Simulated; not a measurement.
# SSeNiRh2, r2SCAN: a self-consistent calculation at fixed positions

Program: an electronic-structure code (development build), plane waves with its own PAW datasets. The cell is a crystal's, with a point defect. It was generated, and needn't be a real material.

## Input

Lengths are in Å, energies in eV and positions fractional. Keys for the starting density, mixing and convergence are left out.

```yaml
crystal:
  lattice:
    - [0.023562, 3.649201, 0.00711]
    - [3.677005, 0.023562, -0.058912]
    - [1.951903, 1.824118, -6.419425]
  atoms:
    - { symbol: S, position: [0.355457, 0.354991, 0.276914] }
    - { symbol: Se, position: [0.65978, 0.633434, 0.717074] }
    - { symbol: Ni, position: [0.99569, 0.006221, 0.000183] }
    - { symbol: Rh, position: [0.753382, 0.248108, 0.489721] }
    - { symbol: Rh, position: [0.247792, 0.758319, 0.496782] }
kpoints:
  mp_grid: { grid: [5, 5, 3], shift: [0.5, 0.0, 0.5] }
magnetization:
  spin_polarized: false
scf:
  occupations: { method: gaussian, width: 0.174 }
  lower_state_search: "off"
hamiltonian:
  pseudopotentials: { kind: paw }
  xc: r2scan
basis:
  ecutwfc: 500
```

## Result

- Free energy: -25057.2795 eV per cell, -5011.4559 eV per atom (its zero depends on the PAW datasets)
- Energy extrapolated to zero smearing: -25057.2454 eV per cell
- Valence electrons: 74
- k-points at the start of the run: 38
- Spin: not polarised

Electrons near each atom are the smooth valence density's integral over a sphere (radii in Å: S 1.32, Se 1.40, Ni 1.38, Rh 1.40). The spheres may overlap, only waves up to 11 Å⁻¹ are summed, and the values aren't ionic charges.

| Atom | Electrons |
|---|---|
| S 1 | 5.70 |
| Se 2 | 15.62 |
| Ni 3 | 16.92 |
| Rh 4 | 16.93 |
| Rh 5 | 16.97 |

Long-wave Fourier components of the smooth valence density, as its integral over the cell times exp(-iG·r), in electrons:

| h k l | d, Å | Re | Im |
|---|---|---|---|
| 0 0 1 | 6.391 | -17.3 | 7.96 |
| 0 1 1 | 3.563 | 4.01 | -7.85 |
| 1 0 0 | 3.513 | 6.62 | 7.86 |
| 1 0 1 | 3.505 | 3.99 | -5.52 |
| 0 1 0 | 3.503 | 5.42 | 5.68 |
| 0 0 2 | 3.196 | 23.5 | -1.74 |
| 0 1 2 | 2.828 | 26.2 | -3.49 |
| 1 0 -1 | 2.777 | 23.9 | 2.98 |
| 1 0 2 | 2.766 | 22.9 | -4.21 |
| 0 1 -1 | 2.740 | 23.5 | 3.58 |
| 1 1 1 | 2.606 | 5.62 | -1.00 |
| 1 -1 0 | 2.573 | 5.51 | -1.08 |
| 1 1 2 | 2.430 | 28.1 | 8.48 |
| 1 -1 -1 | 2.408 | 25.7 | -6.64 |

This state isn't known to be the ground state.
